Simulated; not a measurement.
# Sr3Zn3O6, a composed functional: a self-consistent calculation at fixed positions

Program: an electronic-structure code (development build), plane waves with its own PAW datasets. The cell is a known structure type with other elements put in, at an estimated volume. It was generated, and needn't be a real material.

## Input

Lengths are in Å, energies in eV and positions fractional. Keys for the starting density, mixing and convergence are left out.

```yaml
crystal:
  lattice:
    - [2.88547, 4.997778, 0.0]
    - [-2.88547, 4.997778, 0.0]
    - [0.0, 0.0, 6.530402]
  atoms:
    - { symbol: Sr, position: [0.65, 0.35, 0.8333] }
    - { symbol: Sr, position: [0.0, 0.65, 0.16663] }
    - { symbol: Sr, position: [0.35, 0.0, 0.49997] }
    - { symbol: Zn, position: [0.5, 0.5, 0.3333] }
    - { symbol: Zn, position: [0.0, 0.5, 0.66663] }
    - { symbol: Zn, position: [0.5, 0.0, 0.99997] }
    - { symbol: O, position: [0.41, 0.78, 0.15] }
    - { symbol: O, position: [0.81, 0.41, 0.48333] }
    - { symbol: O, position: [0.78, 0.81, 0.81667] }
    - { symbol: O, position: [0.19, 0.22, 0.85] }
    - { symbol: O, position: [0.22, 0.59, 0.51667] }
    - { symbol: O, position: [0.59, 0.19, 0.18333] }
kpoints:
  mp_grid: { grid: [4, 4, 3], shift: [0.0, 0.0, 0.5] }
magnetization:
  spin_polarized: false
scf:
  occupations: { method: methfessel_paxton, width: 0.0746 }
  lower_state_search: "off"
hamiltonian:
  pseudopotentials: { kind: paw }
  xc: { exchange: r2scan, correlation: pbe }
basis:
  ecutwfc: 500
```

## Result

- Free energy: -24059.7266 eV per cell, -2004.9772 eV per atom (its zero depends on the PAW datasets)
- Energy extrapolated to zero smearing: -24059.7266 eV per cell
- Valence electrons: 102
- k-points at the start of the run: 10
- Spin: not polarised

Electrons near each atom are the smooth valence density's integral over a sphere (radii in Å: Sr 1.40, Zn 1.40, O 0.95). The spheres may overlap, only waves up to 11 Å⁻¹ are summed, and the values aren't ionic charges.

| Atom | Electrons |
|---|---|
| Sr 1 | 8.01 |
| Sr 2 | 8.01 |
| Sr 3 | 8.01 |
| Zn 4 | 12.73 |
| Zn 5 | 12.73 |
| Zn 6 | 12.73 |
| O 7 | 5.76 |
| O 8 | 5.76 |
| O 9 | 5.76 |
| O 10 | 5.76 |
| O 11 | 5.76 |
| O 12 | 5.76 |

Long-wave Fourier components of the smooth valence density, as the integral over the cell of the density times exp(-iG·r), in electrons:

| h k l | d, Å | Re | Im |
|---|---|---|---|
| 1 1 0 | 4.998 | -14.7 | 0.00 |
| 0 1 0 | 4.998 | -14.7 | 0.00 |
| 1 0 0 | 4.998 | -14.7 | 0.00 |
| 0 1 1 | 3.969 | 28.5 | 0.00 |
| 0 1 -1 | 3.969 | 13.8 | 0.00 |
| 1 0 1 | 3.969 | -14.3 | 24.7 |
| 1 0 -1 | 3.969 | -6.89 | -11.9 |
| 1 1 1 | 3.969 | -6.89 | -11.9 |
| 1 1 -1 | 3.969 | -14.3 | 24.7 |
| 1 2 0 | 2.885 | -19.4 | -8.42 |
| 2 1 0 | 2.885 | -19.4 | 8.42 |
| 1 -1 0 | 2.885 | -19.4 | -8.42 |
| 0 1 2 | 2.733 | 21.6 | 0.01 |
| 0 1 -2 | 2.733 | 3.99 | -0.01 |

This state isn't known to be the ground state.
